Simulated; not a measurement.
# Pb4As2O5Cl4, PBE: a self-consistent calculation at fixed positions

Program: an electronic-structure code (development build), plane waves with its own PAW datasets. The cell is a crystal's, with a point defect. It was generated, and needn't be a real material.

## Input

Lengths are in Å, energies in eV and positions fractional. Keys for the starting density, mixing and convergence are left out.

```yaml
crystal:
  lattice:
    - [6.167248, 0.1255, 0.139364]
    - [0.108173, 5.501125, 0.10762]
    - [0.094359, 0.178812, 9.409833]
  atoms:
    - { symbol: Pb, position: [0.292321, 0.253398, 0.438274] }
    - { symbol: Pb, position: [0.712706, 0.744709, 0.564026] }
    - { symbol: Pb, position: [0.527825, 0.250389, 0.838704] }
    - { symbol: Pb, position: [0.468584, 0.762201, 0.159485] }
    - { symbol: As, position: [0.776825, 0.260182, 0.311135] }
    - { symbol: As, position: [0.218506, 0.732743, 0.688891] }
    - { symbol: O, position: [0.748887, 0.248464, 0.12208] }
    - { symbol: O, position: [0.257287, 0.748683, 0.87892] }
    - { symbol: O, position: [0.392346, 0.519485, 0.647366] }
    - { symbol: O, position: [0.395593, 0.981406, 0.655492] }
    - { symbol: O, position: [0.589953, 0.482913, 0.356575] }
    - { symbol: Cl, position: [0.245948, 0.247384, 0.101884] }
    - { symbol: Cl, position: [0.762436, 0.747814, 0.903378] }
    - { symbol: Cl, position: [0.88954, 0.260717, 0.661056] }
    - { symbol: Cl, position: [0.115291, 0.750006, 0.335464] }
kpoints:
  mp_grid: { grid: [3, 4, 2], shift: [0.0, 0.5, 0.0] }
magnetization:
  spin_polarized: false
scf:
  occupations: { method: fermi_dirac }
  lower_state_search: "off"
hamiltonian:
  pseudopotentials: { kind: paw }
  xc: pbe
basis:
  ecutwfc: 420
```

## Result

- Free energy: -64494.1359 eV per cell, -4299.6091 eV per atom (its zero depends on the PAW datasets)
- Energy extrapolated to zero smearing: -64494.0717 eV per cell
- Valence electrons: 144
- k-points at the start of the run: 12
- Spin: not polarised

Electrons near each atom are the smooth valence density's integral over a sphere (radii in Å: Pb 1.40, As 1.40, O 0.95, Cl 1.28). The spheres may overlap, only waves up to 11 Å⁻¹ are summed, and the values aren't ionic charges.

| Atom | Electrons |
|---|---|
| Pb 1 | 11.82 |
| Pb 2 | 11.81 |
| Pb 3 | 11.78 |
| Pb 4 | 11.76 |
| As 5 | 14.87 |
| As 6 | 15.77 |
| O 7 | 5.53 |
| O 8 | 5.54 |
| O 9 | 5.89 |
| O 10 | 5.69 |
| O 11 | 5.77 |
| Cl 12 | 6.16 |
| Cl 13 | 6.13 |
| Cl 14 | 6.21 |
| Cl 15 | 6.21 |

Long-wave Fourier components of the smooth valence density, as its integral over the cell times exp(-iG·r), in electrons:

| h k l | d, Å | Re | Im |
|---|---|---|---|
| 0 0 1 | 9.400 | -18.5 | 5.02 |
| 1 0 0 | 6.162 | -27.7 | -4.27 |
| 0 1 0 | 5.495 | -7.79 | 0.68 |
| 1 0 1 | 5.229 | 9.82 | -1.05 |
| 1 0 -1 | 5.081 | -18.6 | 4.99 |
| 0 1 1 | 4.823 | -14.0 | 2.64 |
| 0 0 2 | 4.700 | -17.5 | -5.48 |
| 0 1 -1 | 4.668 | 24.8 | -2.66 |
| 1 1 0 | 4.183 | 19.0 | -2.44 |
| 1 -1 0 | 4.024 | -12.7 | -2.91 |
| 1 1 1 | 3.895 | -11.0 | -1.92 |
| 1 0 2 | 3.795 | -5.54 | 4.59 |
| 1 1 -1 | 3.753 | 16.5 | 4.59 |
| 1 -1 -1 | 3.708 | -15.3 | 4.61 |

This state isn't known to be the ground state.
